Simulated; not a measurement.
# K2Gd2Cu2Se6, r2SCAN +U: a self-consistent calculation at fixed positions

Program: an electronic-structure code (development build), plane waves with its own PAW datasets. The cell is a known structure type with other elements put in, at an estimated volume. It was generated, and needn't be a real material.

## Input

Lengths are in Å, energies in eV and positions fractional. Keys for the starting density, mixing and convergence are left out.

```yaml
crystal:
  lattice:
    - [4.189942, 0.0, 0.0]
    - [2.094971, -6.956782, 0.0]
    - [0.0, 0.0, -10.684607]
  atoms:
    - { symbol: K, position: [0.74636, 0.50728, 0.75] }
    - { symbol: K, position: [0.25364, 0.49272, 0.25] }
    - { symbol: Gd, position: [0.0, 0.0, 0.0] }
    - { symbol: Gd, position: [0.0, 0.0, 0.5] }
    - { symbol: Cu, position: [0.46756, 0.06488, 0.75] }
    - { symbol: Cu, position: [0.53244, 0.93512, 0.25] }
    - { symbol: Se, position: [0.36362, 0.27276, 0.93771] }
    - { symbol: Se, position: [0.63638, 0.72724, 0.43771] }
    - { symbol: Se, position: [0.63638, 0.72724, 0.06229] }
    - { symbol: Se, position: [0.36362, 0.27276, 0.56229] }
    - { symbol: Se, position: [0.06933, 0.86134, 0.75] }
    - { symbol: Se, position: [0.93067, 0.13866, 0.25] }
kpoints:
  mp_grid: { grid: [5, 3, 2], shift: [0.5, 0.0, 0.5] }
magnetization:
  spin_polarized: false
scf:
  occupations: { method: fermi_dirac, width: 0.0104 }
hamiltonian:
  pseudopotentials: { kind: paw }
  xc: r2scan
  hubbard:
    projectors: all-electron-ortho-atomic
    sites:
      - { species: Cu, l: d, u_eff: 5.05 }
      - { species: Gd, l: f, u_eff: 2.13 }
basis:
  ecutwfc: 500
```

## Result

- Free energy: -67905.4417 eV per cell, -5658.7868 eV per atom (its zero depends on the PAW datasets)
- Energy extrapolated to zero smearing: -67905.4398 eV per cell
- Valence electrons: 188
- k-points at the start of the run: 8
- Spin: not polarised

Electrons near each atom are the smooth valence density's integral over a sphere (radii in Å: K 1.40, Gd 1.40, Cu 1.40, Se 1.40). The spheres may overlap, only waves up to 11 Å⁻¹ are summed, and the values aren't ionic charges.

| Atom | Electrons |
|---|---|
| K 1 | 7.85 |
| K 2 | 7.85 |
| Gd 3 | 15.75 |
| Gd 4 | 15.75 |
| Cu 5 | 18.56 |
| Cu 6 | 18.56 |
| Se 7 | 15.04 |
| Se 8 | 15.04 |
| Se 9 | 15.04 |
| Se 10 | 15.04 |
| Se 11 | 15.13 |
| Se 12 | 15.13 |

Eigenvalues of the Hubbard occupation matrices (for one spin):

- Gd 3 4f: 0.00 0.01 0.01 0.75 0.95 0.99 1.00
- Gd 4 4f: 0.00 0.01 0.01 0.75 0.95 0.99 1.00
- Cu 5 3d: 0.96 0.98 0.98 0.99 0.99
- Cu 6 3d: 0.96 0.98 0.98 0.99 0.99

Long-wave Fourier components of the smooth valence density, as its integral over the cell times exp(-iG·r), in electrons:

| h k l | d, Å | Re | Im |
|---|---|---|---|
| 0 1 0 | 6.957 | 59.6 | 0.00 |
| 0 1 1 | 5.830 | 13.0 | 0.00 |
| 0 1 -1 | 5.830 | -13.0 | 0.00 |
| 0 0 2 | 5.342 | -7.85 | 0.00 |
| 0 1 2 | 4.237 | -13.0 | 0.00 |
| 0 1 -2 | 4.237 | -13.0 | 0.00 |
| 1 0 0 | 4.012 | -16.7 | 0.00 |
| 1 1 0 | 4.012 | -16.7 | 0.00 |
| 1 0 1 | 3.756 | 19.3 | 0.00 |
| 1 0 -1 | 3.756 | -19.3 | 0.00 |
| 1 1 1 | 3.756 | -19.3 | 0.00 |
| 1 1 -1 | 3.756 | 19.3 | 0.00 |
| 0 2 0 | 3.478 | 6.30 | 0.00 |
| 0 2 1 | 3.308 | -4.64 | 0.00 |

This state isn't known to be the ground state.
